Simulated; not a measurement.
# FeI3C3H9, r2SCAN: a self-consistent calculation at fixed positions

Program: an electronic-structure code (development build), plane waves with its own PAW datasets. The system is an isolated atom, molecule or cluster in a periodic box.

## Input

Lengths are in Å, energies in eV and positions fractional. Keys for the starting density, mixing and convergence are left out.

```yaml
crystal:
  lattice:
    - [15.43366, 0.0, 0.0]
    - [0.0, 15.71705, 0.0]
    - [0.0, 0.0, 15.311098]
  atoms:
    - { symbol: Fe, position: [0.505881798, 0.50644897, 0.504480568] }
    - { symbol: I, position: [0.588169161, 0.613717846, 0.419190756] }
    - { symbol: I, position: [0.603645325, 0.532581459, 0.634090597] }
    - { symbol: I, position: [0.422278089, 0.396919552, 0.592446981] }
    - { symbol: C, position: [0.428544154, 0.484959727, 0.40417656] }
    - { symbol: H, position: [0.457566941, 0.434267114, 0.367092174] }
    - { symbol: H, position: [0.365369296, 0.465775323, 0.428985245] }
    - { symbol: H, position: [0.424078952, 0.542146597, 0.365909403] }
    - { symbol: C, position: [0.584342255, 0.415404826, 0.465666596] }
    - { symbol: H, position: [0.636996365, 0.411798917, 0.511637653] }
    - { symbol: H, position: [0.548906215, 0.356458433, 0.461598569] }
    - { symbol: H, position: [0.60678106, 0.4324402, 0.398765829] }
    - { symbol: C, position: [0.426328942, 0.595552167, 0.546477467] }
    - { symbol: H, position: [0.452301975, 0.623664751, 0.60618062] }
    - { symbol: H, position: [0.422143383, 0.643541567, 0.496696537] }
    - { symbol: H, position: [0.363003635, 0.567896544, 0.558935806] }
kpoints:
  mp_grid: { grid: [1, 1, 1], shift: [0.0, 0.0, 0.0] }
magnetization:
  spin_polarized: false
scf:
  occupations: { method: fermi_dirac }
  lower_state_search: "off"
hamiltonian:
  pseudopotentials: { kind: paw }
  xc: r2scan
basis:
  ecutwfc: 500
```

## Result

- Free energy: -27964.3431 eV per cell, -1747.7714 eV per atom (its zero depends on the PAW datasets)
- Energy extrapolated to zero smearing: -27964.0067 eV per cell
- Valence electrons: 88
- k-points at the start of the run: 1
- Spin: not polarised

Electrons near each atom are the smooth valence density's integral over a sphere (radii in Å: Fe 1.40, I 1.40, C 1.06, H 0.66). The spheres may overlap, only waves up to 11 Å⁻¹ are summed, and the values aren't ionic charges.

| Atom | Electrons |
|---|---|
| Fe 1 | 16.35 |
| I 2 | 15.07 |
| I 3 | 15.08 |
| I 4 | 15.05 |
| C 5 | 4.45 |
| H 6 | 0.89 |
| H 7 | 0.88 |
| H 8 | 0.90 |
| C 9 | 4.41 |
| H 10 | 0.89 |
| H 11 | 0.89 |
| H 12 | 0.85 |
| C 13 | 4.42 |
| H 14 | 0.88 |
| H 15 | 0.90 |
| H 16 | 0.88 |

Long-wave Fourier components of the smooth valence density, as its integral over the cell times exp(-iG·r), in electrons:

| h k l | d, Å | Re | Im |
|---|---|---|---|
| 0 1 0 | 15.717 | -75.7 | 4.56 |
| 1 0 0 | 15.434 | -75.4 | 8.85 |
| 0 0 1 | 15.311 | -73.5 | 10.3 |
| 1 1 0 | 11.012 | 56.1 | -11.5 |
| 1 -1 0 | 11.012 | 73.9 | -4.52 |
| 0 1 1 | 10.967 | 68.8 | -13.5 |
| 0 1 -1 | 10.967 | 57.4 | 6.27 |
| 1 0 1 | 10.870 | 64.4 | -14.3 |
| 1 0 -1 | 10.870 | 62.6 | 2.02 |
| 1 1 1 | 8.940 | -51.9 | 15.0 |
| 1 1 -1 | 8.940 | -44.0 | 1.52 |
| 1 -1 1 | 8.940 | -55.4 | 11.3 |
| 1 -1 -1 | 8.940 | -67.4 | -6.17 |
| 0 2 0 | 7.859 | 46.1 | -6.86 |

This state isn't known to be the ground state.
